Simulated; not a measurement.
# Li4Pb2Si2S8, PBE: a self-consistent calculation at fixed positions

Program: an electronic-structure code (development build), plane waves with its own PAW datasets. The cell is a slab in vacuum. It was generated, and needn't be a real material.

## Input

Lengths are in Å, energies in eV and positions fractional. Keys for the starting density, mixing and convergence are left out.

```yaml
crystal:
  lattice:
    - [5.956898, 0.0, 0.0]
    - [-0.982309, 5.876245, 0.0]
    - [0.0, 0.0, 16.655683]
  atoms:
    - { symbol: Li, position: [0.626597, 0.091182, 0.093884] }
    - { symbol: Li, position: [0.117092, 0.626458, 0.345333] }
    - { symbol: Li, position: [0.123082, 0.609386, 0.085565] }
    - { symbol: Li, position: [0.560546, 0.076444, 0.341667] }
    - { symbol: Pb, position: [0.068242, 0.10383, 0.225531] }
    - { symbol: Pb, position: [0.619189, 0.565633, 0.499552] }
    - { symbol: Si, position: [0.620195, 0.569407, 0.218243] }
    - { symbol: Si, position: [0.081348, 0.08421, 0.496584] }
    - { symbol: S, position: [0.265991, 0.254561, 0.053212] }
    - { symbol: S, position: [0.715862, 0.695688, 0.315352] }
    - { symbol: S, position: [0.241375, 0.623059, 0.21107] }
    - { symbol: S, position: [0.738337, 0.123075, 0.495848] }
    - { symbol: S, position: [0.747954, 0.76802, 0.112506] }
    - { symbol: S, position: [0.231466, 0.196048, 0.390429] }
    - { symbol: S, position: [0.594512, 0.21198, 0.236615] }
    - { symbol: S, position: [0.129994, 0.744883, 0.49205] }
kpoints:
  mp_grid: { grid: [3, 3, 1], shift: [0.5, 0.5, 0.0] }
magnetization:
  spin_polarized: false
scf:
  occupations: { method: fermi_dirac }
  lower_state_search: "off"
hamiltonian:
  pseudopotentials: { kind: paw }
  xc: pbe
basis:
  ecutwfc: 420
```

## Result

- Free energy: -33127.7828 eV per cell, -2070.4864 eV per atom (its zero depends on the PAW datasets)
- Energy extrapolated to zero smearing: -33127.6657 eV per cell
- Valence electrons: 96
- k-points at the start of the run: 5
- Spin: not polarised

Electrons near each atom are the smooth valence density's integral over a sphere (radii in Å: Li 1.40, Pb 1.40, Si 1.40, S 1.32). The spheres may overlap, only waves up to 11 Å⁻¹ are summed, and the values aren't ionic charges.

| Atom | Electrons |
|---|---|
| Li 1 | 2.79 |
| Li 2 | 2.70 |
| Li 3 | 2.79 |
| Li 4 | 3.35 |
| Pb 5 | 11.80 |
| Pb 6 | 11.74 |
| Si 7 | 4.35 |
| Si 8 | 3.95 |
| S 9 | 5.06 |
| S 10 | 5.69 |
| S 11 | 5.37 |
| S 12 | 5.38 |
| S 13 | 5.38 |
| S 14 | 5.47 |
| S 15 | 5.54 |
| S 16 | 5.38 |

Long-wave Fourier components of the smooth valence density, as its integral over the cell times exp(-iG·r), in electrons:

| h k l | d, Å | Re | Im |
|---|---|---|---|
| 0 0 1 | 16.656 | -19.4 | -52.1 |
| 0 0 2 | 8.328 | 4.18 | -6.83 |
| 0 1 0 | 5.876 | 0.61 | -1.73 |
| 1 0 0 | 5.875 | 0.22 | 1.74 |
| 0 0 3 | 5.552 | -23.2 | 2.62 |
| 0 1 1 | 5.542 | 0.79 | -9.13 |
| 0 1 -1 | 5.542 | 7.82 | 0.35 |
| 1 0 1 | 5.541 | 0.96 | -11.0 |
| 1 0 -1 | 5.541 | 6.09 | -4.24 |
| 0 1 2 | 4.801 | -6.70 | 4.35 |
| 0 1 -2 | 4.801 | -9.13 | 4.76 |
| 1 0 2 | 4.801 | -5.13 | 3.16 |
| 1 0 -2 | 4.801 | -7.44 | 6.39 |
| 1 -1 0 | 4.546 | 19.1 | -2.60 |

This state isn't known to be the ground state.
